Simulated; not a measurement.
# NCH5, HSE06: a self-consistent calculation at fixed positions

Program: an electronic-structure code (development build), plane waves with its own PAW datasets. The system is an isolated atom, molecule or cluster in a periodic box.

## Input

Lengths are in Å, energies in eV and positions fractional. Keys for the starting density, mixing and convergence are left out.

```yaml
crystal:
  lattice:
    - [13.471549, 0.0, 0.0]
    - [0.0, 12.587536, 0.0]
    - [0.0, 0.0, 12.960962]
  atoms:
    - { symbol: "N", position: [0.547728733, 0.439924754, 0.49810685] }
    - { symbol: C, position: [0.453786881, 0.485735748, 0.476473403] }
    - { symbol: H, position: [0.592732202, 0.467357074, 0.453661208] }
    - { symbol: H, position: [0.560604857, 0.462211673, 0.576688194] }
    - { symbol: H, position: [0.462464268, 0.56413009, 0.440910439] }
    - { symbol: H, position: [0.407267798, 0.489242702, 0.539950876] }
    - { symbol: H, position: [0.410874665, 0.43586991, 0.423311806] }
kpoints:
  mp_grid: { grid: [1, 1, 1], shift: [0, 0, 0] }
magnetization:
  spin_polarized: false
scf:
  occupations: { method: gaussian, width: 0.0129 }
hamiltonian:
  pseudopotentials: { kind: paw }
  xc: hse06
basis:
  ecutwfc: 420
```

## Result

- Free energy: -714.9538 eV per cell, -102.1363 eV per atom (its zero depends on the PAW datasets)
- Valence electrons: 14
- k-points at the start of the run: 1
- Spin: not polarised

Electrons near each atom are the smooth valence density's integral over a sphere (radii in Å: N 1.02, C 1.06, H 0.66). The spheres may overlap, only waves up to 11 Å⁻¹ are summed, and the values aren't ionic charges.

| Atom | Electrons |
|---|---|
| N 1 | 5.61 |
| C 2 | 4.86 |
| H 3 | 1.21 |
| H 4 | 0.88 |
| H 5 | 0.89 |
| H 6 | 0.96 |
| H 7 | 0.89 |

Long-wave Fourier components of the smooth valence density, as its integral over the cell times exp(-iG·r), in electrons:

| h k l | d, Å | Re | Im |
|---|---|---|---|
| 1 0 0 | 13.472 | -12.7 | -0.06 |
| 0 0 1 | 12.961 | -13.3 | -1.05 |
| 0 1 0 | 12.588 | -13.0 | -2.75 |
| 1 0 1 | 9.340 | 11.8 | 0.94 |
| 1 0 -1 | 9.340 | 12.5 | -0.95 |
| 1 1 0 | 9.197 | 12.4 | 2.62 |
| 1 -1 0 | 9.197 | 11.3 | -2.36 |
| 0 1 1 | 9.030 | 12.3 | 3.60 |
| 0 1 -1 | 9.030 | 12.4 | 1.68 |
| 1 1 1 | 7.501 | -11.4 | -3.28 |
| 1 1 -1 | 7.501 | -12.1 | -1.66 |
| 1 -1 1 | 7.501 | -10.5 | 1.39 |
| 1 -1 -1 | 7.501 | -11.0 | 3.25 |
| 2 0 0 | 6.736 | 9.48 | -0.02 |

This state isn't known to be the ground state.
